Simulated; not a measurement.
# Ca4H4Br4, RPBE: a self-consistent calculation at fixed positions

Program: an electronic-structure code (development build), plane waves with its own PAW datasets. The cell is a known structure type with other elements put in, at an estimated volume, with no exact symmetry. It was generated, and needn't be a real material.

## Input

Lengths are in Å, energies in eV and positions fractional. Keys for the starting density, mixing and convergence are left out.

```yaml
crystal:
  lattice:
    - [7.68579674, -0.01782715, 0.00326868]
    - [-0.00891357, 3.83129724, -0.00230116]
    - [0.00335083, -0.00471997, 7.85539399]
  atoms:
    - { symbol: Ca, position: [0.998614, 0.454641, 0.118857] }
    - { symbol: Ca, position: [0.51583, 0.480545, 0.151019] }
    - { symbol: Ca, position: [0.239667, 0.96285, 0.849767] }
    - { symbol: Ca, position: [0.759985, 0.023478, 0.849207] }
    - { symbol: H, position: [0.00481, 0.006963, 0.004994] }
    - { symbol: H, position: [0.494096, 0.94087, 0.000998] }
    - { symbol: H, position: [0.23823, 0.49456, 0.984183] }
    - { symbol: H, position: [0.721495, 0.533602, 0.009328] }
    - { symbol: Br, position: [0.014336, 0.534433, 0.668145] }
    - { symbol: Br, position: [0.483912, 0.463455, 0.648592] }
    - { symbol: Br, position: [0.266212, 0.008717, 0.361184] }
    - { symbol: Br, position: [0.778787, 0.094019, 0.321429] }
kpoints:
  mp_grid: { grid: [3, 5, 3], shift: [0.5, 0.0, 0.0] }
magnetization:
  spin_polarized: false
scf:
  occupations: { method: methfessel_paxton, width: 0.1176 }
  lower_state_search: "off"
hamiltonian:
  pseudopotentials: { kind: paw }
  xc: rpbe
basis:
  ecutwfc: 420
```

## Result

- Free energy: -18520.1694 eV per cell, -1543.3474 eV per atom (its zero depends on the PAW datasets)
- Energy extrapolated to zero smearing: -18520.1694 eV per cell
- Valence electrons: 72
- k-points at the start of the run: 23
- Spin: not polarised

Electrons near each atom are the smooth valence density's integral over a sphere (radii in Å: Ca 1.40, H 0.66, Br 1.40). The spheres may overlap, only waves up to 11 Å⁻¹ are summed, and the values aren't ionic charges.

| Atom | Electrons |
|---|---|
| Ca 1 | 8.56 |
| Ca 2 | 8.48 |
| Ca 3 | 8.51 |
| Ca 4 | 8.40 |
| H 5 | 0.74 |
| H 6 | 0.69 |
| H 7 | 0.71 |
| H 8 | 0.72 |
| Br 9 | 6.14 |
| Br 10 | 6.11 |
| Br 11 | 6.10 |
| Br 12 | 6.16 |

Long-wave Fourier components of the smooth valence density, as its integral over the cell times exp(-iG·r), in electrons:

| h k l | d, Å | Re | Im |
|---|---|---|---|
| 0 0 1 | 7.855 | 12.6 | 1.16 |
| 1 0 0 | 7.686 | 1.49 | -0.46 |
| 1 0 1 | 5.496 | 4.61 | 3.85 |
| 1 0 -1 | 5.491 | -0.14 | 0.44 |
| 0 0 2 | 3.928 | -9.05 | -0.44 |
| 2 0 0 | 3.843 | 0.25 | 0.72 |
| 0 1 0 | 3.831 | -0.50 | -4.29 |
| 1 0 2 | 3.499 | 2.17 | -0.63 |
| 1 0 -2 | 3.496 | -0.18 | -2.57 |
| 2 0 1 | 3.453 | 1.71 | -9.60 |
| 2 0 -1 | 3.451 | 0.02 | 5.14 |
| 0 1 -1 | 3.445 | 3.60 | -7.25 |
| 0 1 1 | 3.442 | -4.97 | 7.50 |
| 1 -1 0 | 3.435 | -2.78 | -0.52 |

This state isn't known to be the ground state.
